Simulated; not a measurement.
# Ir2BaIn8, a composed functional: a self-consistent calculation at fixed positions

Program: an electronic-structure code (development build), plane waves with its own PAW datasets. The cell is a crystal's, with a point defect. It was generated, and needn't be a real material.

## Input

Lengths are in Å, energies in eV and positions fractional. Keys for the starting density, mixing and convergence are left out.

```yaml
crystal:
  lattice:
    - [4.325057, 7.243497, 0.068397]
    - [-4.37909, 7.274693, -0.012705]
    - [0.039106, 0.015504, 4.253536]
  atoms:
    - { symbol: Ir, position: [0.651786, 0.67048, 0.976969] }
    - { symbol: Ir, position: [0.342512, 0.336412, 0.992014] }
    - { symbol: Ba, position: [0.004367, 0.99978, 0.00887] }
    - { symbol: In, position: [0.415386, 0.790186, 0.482504] }
    - { symbol: In, position: [0.204231, 0.21128, 0.487577] }
    - { symbol: In, position: [0.795116, 0.397684, 0.508138] }
    - { symbol: In, position: [0.597075, 0.202749, 0.496111] }
    - { symbol: In, position: [0.795612, 0.787587, 0.503283] }
    - { symbol: In, position: [0.204748, 0.583906, 0.492121] }
    - { symbol: In, position: [0.986353, 0.529046, 0.017854] }
    - { symbol: In, position: [0.49879, 0.482397, 0.986964] }
kpoints:
  mp_grid: { grid: [3, 3, 4], shift: [0.0, 0.5, 0.0] }
magnetization:
  spin_polarized: false
scf:
  occupations: { method: fermi_dirac, width: 0.0151 }
  lower_state_search: "off"
hamiltonian:
  pseudopotentials: { kind: paw }
  xc: { exchange: { pbe: 0.44, b88: 0.56 }, correlation: lyp }
basis:
  ecutwfc: 420
```

## Result

- Free energy: -74685.4568 eV per cell, -6789.5870 eV per atom (its zero depends on the PAW datasets)
- Energy extrapolated to zero smearing: -74685.4550 eV per cell
- Valence electrons: 148
- k-points at the start of the run: 19
- Spin: not polarised

Electrons near each atom are the smooth valence density's integral over a sphere (radii in Å: Ir 1.40, Ba 1.40, In 1.40). The spheres may overlap, only waves up to 11 Å⁻¹ are summed, and the values aren't ionic charges.

| Atom | Electrons |
|---|---|
| Ir 1 | 16.14 |
| Ir 2 | 16.31 |
| Ba 3 | 7.37 |
| In 4 | 11.55 |
| In 5 | 11.51 |
| In 6 | 11.58 |
| In 7 | 11.57 |
| In 8 | 11.57 |
| In 9 | 11.62 |
| In 10 | 11.76 |
| In 11 | 12.18 |

Long-wave Fourier components of the smooth valence density, as its integral over the cell times exp(-iG·r), in electrons:

| h k l | d, Å | Re | Im |
|---|---|---|---|
| 0 1 0 | 7.489 | -38.1 | 0.21 |
| 1 0 0 | 7.440 | -16.1 | 1.14 |
| 1 1 0 | 7.259 | -12.0 | 2.54 |
| 1 -1 0 | 4.351 | 22.0 | -1.02 |
| 0 0 1 | 4.253 | -7.31 | 0.09 |
| 1 2 0 | 4.243 | 22.2 | -7.35 |
| 2 1 0 | 4.216 | 2.46 | 0.84 |
| 0 2 0 | 3.744 | -14.4 | -0.68 |
| 1 0 1 | 3.724 | -6.98 | -2.89 |
| 2 0 0 | 3.720 | -8.98 | 0.49 |
| 0 1 -1 | 3.717 | -18.6 | 3.11 |
| 1 1 1 | 3.682 | -0.21 | 2.25 |
| 0 1 1 | 3.679 | -19.3 | -0.03 |
| 1 0 -1 | 3.661 | -1.23 | 2.01 |

This state isn't known to be the ground state.
